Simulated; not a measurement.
# PMo, r2SCAN: a self-consistent calculation at fixed positions

Program: an electronic-structure code (development build), plane waves with its own PAW datasets. The cell is a known structure type with other elements put in, at an estimated volume. It was generated, and needn't be a real material.

## Input

Lengths are in Å, energies in eV and positions fractional. Keys for the starting density, mixing and convergence are left out.

```yaml
crystal:
  lattice:
    - [0.0, 2.623519, 2.623519]
    - [2.623519, 0.0, 2.623519]
    - [2.623519, 2.623519, 0.0]
  atoms:
    - { symbol: P, position: [0.5, 0.5, 0.5] }
    - { symbol: Mo, position: [0.0, 0.0, 0.0] }
kpoints:
  mp_grid: { grid: [6, 6, 6], shift: [0.0, 0.0, 0.0] }
magnetization:
  spin_polarized: false
scf:
  occupations: { method: fermi_dirac, width: 0.0726 }
  lower_state_search: "off"
hamiltonian:
  pseudopotentials: { kind: paw }
  xc: r2scan
basis:
  ecutwfc: 500
```

## Result

- Free energy: -5726.2779 eV per cell, -2863.1390 eV per atom (its zero depends on the PAW datasets)
- Energy extrapolated to zero smearing: -5726.2555 eV per cell
- Valence electrons: 19
- k-points at the start of the run: 16
- Spin: not polarised

Electrons near each atom are the smooth valence density's integral over a sphere (radii in Å: P 1.39, Mo 1.40). The spheres may overlap, only waves up to 11 Å⁻¹ are summed, and the values aren't ionic charges.

| Atom | Electrons |
|---|---|
| P 1 | 4.70 |
| Mo 2 | 12.41 |

Long-wave Fourier components of the smooth valence density, as the integral over the cell of the density times exp(-iG·r), in electrons:

| h k l | d, Å | Re | Im |
|---|---|---|---|
| 0 0 1 | 3.029 | 5.93 | 0.00 |
| 0 1 0 | 3.029 | 5.93 | 0.00 |
| 1 0 0 | 3.029 | 5.93 | 0.00 |
| 1 1 1 | 3.029 | 5.93 | 0.00 |
| 0 1 1 | 2.623 | 7.76 | 0.00 |
| 1 0 1 | 2.623 | 7.76 | 0.00 |
| 1 1 0 | 2.623 | 7.76 | 0.00 |
| 0 1 -1 | 1.855 | 3.87 | 0.00 |
| 1 0 -1 | 1.855 | 3.87 | 0.00 |
| 1 1 2 | 1.855 | 3.87 | 0.00 |
| 1 2 1 | 1.855 | 3.87 | 0.00 |
| 1 -1 0 | 1.855 | 3.87 | 0.00 |
| 2 1 1 | 1.855 | 3.87 | 0.00 |
| 0 1 2 | 1.582 | 2.77 | 0.00 |

This state isn't known to be the ground state.
